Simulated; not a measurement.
# Hf2Sb8, a composed functional: a self-consistent calculation at fixed positions

Program: an electronic-structure code (development build), plane waves with its own PAW datasets. The cell is a known structure type with other elements put in, at an estimated volume. It was generated, and needn't be a real material.

## Input

Lengths are in Å, energies in eV and positions fractional. Keys for the starting density, mixing and convergence are left out.

```yaml
crystal:
  lattice:
    - [6.534268, 0.0, 0.0]
    - [0.0, 7.618665, 0.0]
    - [-2.089933, 0.0, 6.052434]
  atoms:
    - { symbol: Hf, position: [0.5, 0.33737, 0.25] }
    - { symbol: Hf, position: [0.5, 0.66263, 0.75] }
    - { symbol: Sb, position: [0.2742, 0.6063, 0.0029] }
    - { symbol: Sb, position: [0.7258, 0.6063, 0.4971] }
    - { symbol: Sb, position: [0.7258, 0.3937, 0.9971] }
    - { symbol: Sb, position: [0.2742, 0.3937, 0.5029] }
    - { symbol: Sb, position: [0.2443, 0.1375, 0.0233] }
    - { symbol: Sb, position: [0.7557, 0.1375, 0.4767] }
    - { symbol: Sb, position: [0.7557, 0.8625, 0.9767] }
    - { symbol: Sb, position: [0.2443, 0.8625, 0.5233] }
kpoints:
  mp_grid: { grid: [2, 1, 2], shift: [0, 0, 0] }
magnetization:
  spin_polarized: false
scf:
  occupations: { method: fermi_dirac, width: 0.031 }
hamiltonian:
  pseudopotentials: { kind: paw }
  xc: { preset: r2scan0, exx: 0.392 }
basis:
  ecutwfc: 500
```

## Result

The hybrid ran on the mesh above. Its free energy and density were then corrected to a 3×3×3 mesh, by adding the change that an r2SCAN run showed between the two meshes.

- Free energy: -83432.2542 eV per cell, -8343.2254 eV per atom (its zero depends on the PAW datasets)
- Valence electrons: 172
- k-points at the start of the run: 4
- Spin: not polarised

Electrons near each atom are the smooth valence density's integral over a sphere (radii in Å: Hf 1.40, Sb 1.40). The spheres may overlap, only waves up to 11 Å⁻¹ are summed, and the values aren't ionic charges.

| Atom | Electrons |
|---|---|
| Hf 1 | 24.97 |
| Hf 2 | 24.97 |
| Sb 3 | 13.13 |
| Sb 4 | 13.13 |
| Sb 5 | 13.13 |
| Sb 6 | 13.13 |
| Sb 7 | 13.12 |
| Sb 8 | 13.12 |
| Sb 9 | 13.12 |
| Sb 10 | 13.12 |

Long-wave Fourier components of the smooth valence density, as its integral over the cell times exp(-iG·r), in electrons:

| h k l | d, Å | Re | Im |
|---|---|---|---|
| 0 1 0 | 7.619 | -32.5 | 0.00 |
| 1 0 0 | 6.176 | -52.6 | 0.00 |
| 1 1 0 | 4.798 | 29.6 | 0.00 |
| 1 -1 0 | 4.798 | 29.6 | 0.00 |
| 0 1 1 | 4.739 | -42.0 | 0.00 |
| 0 1 -1 | 4.739 | 42.0 | 0.00 |
| 1 1 -1 | 4.332 | -42.2 | 0.00 |
| 1 -1 -1 | 4.332 | 42.2 | 0.00 |
| 0 2 0 | 3.809 | -15.1 | 0.00 |
| 1 1 1 | 3.367 | 26.5 | 0.00 |
| 1 -1 1 | 3.367 | -26.5 | 0.00 |
| 1 2 0 | 3.242 | 15.3 | 0.00 |
| 1 -2 0 | 3.242 | 15.3 | 0.00 |
| 0 2 1 | 3.224 | 26.5 | 0.00 |

This state isn't known to be the ground state.
